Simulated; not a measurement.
# PdHgCl6Cs2, a composed functional: a self-consistent calculation at fixed positions

Program: an electronic-structure code (development build), plane waves with its own PAW datasets. The cell is strained, with displaced atoms. It was generated, and needn't be a real material.

## Input

Lengths are in Å, energies in eV and positions fractional. Keys for the starting density, mixing and convergence are left out.

```yaml
crystal:
  lattice:
    - [-0.046941, 7.364057, 0.083408]
    - [7.439691, -0.046941, 0.102045]
    - [3.621722, 3.59754, -5.353976]
  atoms:
    - { symbol: Pd, position: [0.994911, 0.99762, 0.024869] }
    - { symbol: Hg, position: [0.505319, 0.476964, 0.002108] }
    - { symbol: Cl, position: [0.313029, 0.303594, 0.380455] }
    - { symbol: Cl, position: [0.685371, 0.667266, 0.608499] }
    - { symbol: Cs, position: [0.739471, 0.256435, 0.48587] }
    - { symbol: Cs, position: [0.248219, 0.742453, 0.51935] }
    - { symbol: Cl, position: [0.195338, 0.219305, 0.034022] }
    - { symbol: Cl, position: [0.232863, 0.817325, 0.99333] }
    - { symbol: Cl, position: [0.791313, 0.795897, 0.961433] }
    - { symbol: Cl, position: [0.76629, 0.220831, 0.986026] }
kpoints:
  mp_grid: { grid: [3, 3, 4], shift: [0.5, 0.5, 0.0] }
magnetization:
  spin_polarized: false
scf:
  occupations: { method: fermi_dirac }
  lower_state_search: "off"
hamiltonian:
  pseudopotentials: { kind: paw }
  xc: { exchange: { slater: 0.63, rpbe: 0.37 }, correlation: lyp }
basis:
  ecutwfc: 420
```

## Result

- Free energy: -37772.1978 eV per cell, -3777.2198 eV per atom (its zero depends on the PAW datasets)
- Energy extrapolated to zero smearing: -37772.1974 eV per cell
- Valence electrons: 98
- k-points at the start of the run: 19
- Spin: not polarised

Electrons near each atom are the smooth valence density's integral over a sphere (radii in Å: Pd 1.40, Hg 1.40, Cl 1.28, Cs 1.40). The spheres may overlap, only waves up to 11 Å⁻¹ are summed, and the values aren't ionic charges.

| Atom | Electrons |
|---|---|
| Pd 1 | 17.40 |
| Hg 2 | 19.06 |
| Cl 3 | 6.47 |
| Cl 4 | 6.36 |
| Cs 5 | 6.65 |
| Cs 6 | 6.65 |
| Cl 7 | 6.25 |
| Cl 8 | 6.25 |
| Cl 9 | 6.16 |
| Cl 10 | 6.20 |

Long-wave Fourier components of the smooth valence density, as its integral over the cell times exp(-iG·r), in electrons:

| h k l | d, Å | Re | Im |
|---|---|---|---|
| 0 1 0 | 6.222 | -0.43 | -3.29 |
| 1 0 0 | 6.164 | -1.71 | 1.24 |
| 0 1 1 | 6.064 | -1.69 | -5.12 |
| 1 0 1 | 6.035 | -1.71 | -1.12 |
| 0 0 1 | 5.444 | 34.0 | -1.82 |
| 1 -1 0 | 5.267 | 31.9 | -4.36 |
| 1 1 1 | 5.198 | 31.1 | 0.44 |
| 1 1 0 | 3.828 | 31.7 | 1.02 |
| 1 -1 1 | 3.792 | 30.0 | -4.77 |
| 1 -1 -1 | 3.779 | 29.6 | 1.39 |
| 0 2 1 | 3.719 | 28.3 | 6.05 |
| 1 1 2 | 3.695 | 27.8 | -3.51 |
| 2 0 1 | 3.681 | 27.5 | -2.91 |
| 0 1 -1 | 3.298 | 12.9 | -0.20 |

This state isn't known to be the ground state.
